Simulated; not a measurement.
# N2Cl6Cs2, r2SCAN: a self-consistent calculation at fixed positions

Program: an electronic-structure code (development build), plane waves with its own PAW datasets. The cell is a known structure type with other elements put in, at an estimated volume. It was generated, and needn't be a real material.

## Input

Lengths are in Å, energies in eV and positions fractional. Keys for the starting density, mixing and convergence are left out.

```yaml
crystal:
  lattice:
    - [3.644842, 6.31305, 0.0]
    - [-3.644842, 6.31305, 0.0]
    - [0.0, 0.0, 6.238048]
  atoms:
    - { symbol: "N", position: [0.0, 0.0, 0.0] }
    - { symbol: "N", position: [0.0, 0.0, 0.5] }
    - { symbol: Cl, position: [0.153, 0.153, 0.25] }
    - { symbol: Cl, position: [0.847, 0.306, 0.75] }
    - { symbol: Cl, position: [0.694, 0.153, 0.25] }
    - { symbol: Cl, position: [0.847, 0.847, 0.75] }
    - { symbol: Cl, position: [0.153, 0.694, 0.25] }
    - { symbol: Cl, position: [0.306, 0.847, 0.75] }
    - { symbol: Cs, position: [0.3333, 0.3334, 0.75] }
    - { symbol: Cs, position: [0.6666, 0.6667, 0.25] }
kpoints:
  mp_grid: { grid: [3, 3, 3], shift: [0.0, 0.0, 0.5] }
magnetization:
  spin_polarized: false
scf:
  occupations: { method: cold, width: 0.0113 }
  lower_state_search: "off"
hamiltonian:
  pseudopotentials: { kind: paw }
  xc: r2scan
basis:
  ecutwfc: 500
```

## Result

- Free energy: -18640.4589 eV per cell, -1864.0459 eV per atom (its zero depends on the PAW datasets)
- Energy extrapolated to zero smearing: -18640.4581 eV per cell
- Valence electrons: 70
- k-points at the start of the run: 8
- Spin: not polarised

Electrons near each atom are the smooth valence density's integral over a sphere (radii in Å: N 1.02, Cl 1.28, Cs 1.40). The spheres may overlap, only waves up to 11 Å⁻¹ are summed, and the values aren't ionic charges.

| Atom | Electrons |
|---|---|
| N 1 | 4.03 |
| N 2 | 4.03 |
| Cl 3 | 6.03 |
| Cl 4 | 6.03 |
| Cl 5 | 6.03 |
| Cl 6 | 6.03 |
| Cl 7 | 6.03 |
| Cl 8 | 6.03 |
| Cs 9 | 6.67 |
| Cs 10 | 6.67 |

Long-wave Fourier components of the smooth valence density, as its integral over the cell times exp(-iG·r), in electrons:

| h k l | d, Å | Re | Im |
|---|---|---|---|
| 0 1 0 | 6.313 | 11.8 | 0.00 |
| 1 0 0 | 6.313 | 11.8 | 0.00 |
| 1 1 0 | 6.313 | 11.8 | 0.00 |
| 0 1 1 | 4.437 | 1.84 | 0.00 |
| 0 1 -1 | 4.437 | -1.84 | 0.00 |
| 1 0 1 | 4.437 | 1.84 | 0.00 |
| 1 0 -1 | 4.437 | -1.84 | 0.00 |
| 1 1 1 | 4.437 | -1.85 | 0.00 |
| 1 1 -1 | 4.437 | 1.85 | 0.00 |
| 1 -1 0 | 3.645 | 7.06 | 0.01 |
| 1 2 0 | 3.645 | 7.06 | 0.00 |
| 2 1 0 | 3.645 | 7.06 | 0.00 |
| 0 2 0 | 3.156 | -7.65 | 0.00 |
| 2 0 0 | 3.156 | -7.65 | 0.00 |

This state isn't known to be the ground state.
